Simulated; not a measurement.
# B2GdCo2, r2SCAN: a self-consistent calculation at fixed positions

Program: an electronic-structure code (development build), plane waves with its own PAW datasets. The cell matches entry 1510995 of the Crystallography Open Database, at 1.034 times its volume per atom.

## Input

Lengths are in Å, energies in eV and positions fractional. Keys for the starting density, mixing and convergence are left out.

```yaml
crystal:
  lattice:
    - [-1.83448343, 1.83448343, 5.00892857]
    - [1.83448343, -1.83448343, 5.00892857]
    - [1.83448343, 1.83448343, -5.00892857]
  atoms:
    - { symbol: B, position: [0.375, 0.375, 0.0] }
    - { symbol: B, position: [0.625, 0.625, 0.0] }
    - { symbol: Gd, position: [0.0, 0.0, 0.0], spin: 7.0 }
    - { symbol: Co, position: [0.75, 0.25, 0.5], spin: -3.0 }
    - { symbol: Co, position: [0.25, 0.75, 0.5], spin: 3.0 }
kpoints:
  mp_grid: { grid: [5, 5, 7], shift: [0.5, 0.5, 0.5] }
magnetization:
  spin_polarized: true
scf:
  occupations: { method: fermi_dirac }
hamiltonian:
  pseudopotentials: { kind: paw }
  xc: r2scan
basis:
  ecutwfc: 500
```

## Result

- Free energy: -19923.3336 eV per cell, -3984.6667 eV per atom (its zero depends on the PAW datasets)
- Energy extrapolated to zero smearing: -19923.2745 eV per cell
- Valence electrons: 58
- k-points at the start of the run: 54
- Spin: collinear
- Total spin moment of the cell: about 7.3 μB

Electrons near each atom are the smooth valence density's integral over a sphere (radii in Å: B 1.15, Gd 1.40, Co 1.39). The spheres may overlap, only waves up to 11 Å⁻¹ are summed, and the values aren't ionic charges. The spin moments are the program's own, from other spheres that don't overlap.

| Atom | Electrons | Spin moment, μB |
|---|---|---|
| B 1 | 2.62 | -0.02 |
| B 2 | 2.62 | -0.02 |
| Gd 3 | 15.73 | 7.04 |
| Co 4 | 16.91 | -0.71 |
| Co 5 | 16.91 | 0.77 |

Long-wave Fourier components of the smooth valence density, as its integral over the cell times exp(-iG·r), in electrons:

| h k l | d, Å | Re | Im |
|---|---|---|---|
| 1 1 -1 | 5.009 | -16.0 | 0.00 |
| 0 1 0 | 3.445 | 9.25 | 0.00 |
| 0 1 -1 | 3.445 | 9.25 | 0.00 |
| 1 0 0 | 3.445 | 9.25 | 0.00 |
| 1 0 -1 | 3.445 | 9.25 | 0.00 |
| 0 0 1 | 2.594 | -12.1 | 0.00 |
| 1 -1 0 | 2.594 | -12.1 | 0.00 |
| 2 2 -2 | 2.505 | 29.3 | 0.00 |
| 1 2 -2 | 2.470 | 9.85 | 0.00 |
| 1 2 -1 | 2.470 | 9.85 | 0.00 |
| 2 1 -2 | 2.470 | 9.85 | 0.00 |
| 2 1 -1 | 2.470 | 9.85 | 0.00 |
| 0 2 -1 | 2.304 | 29.2 | 0.00 |
| 1 1 0 | 2.304 | 29.2 | 0.00 |

This state isn't known to be the ground state.
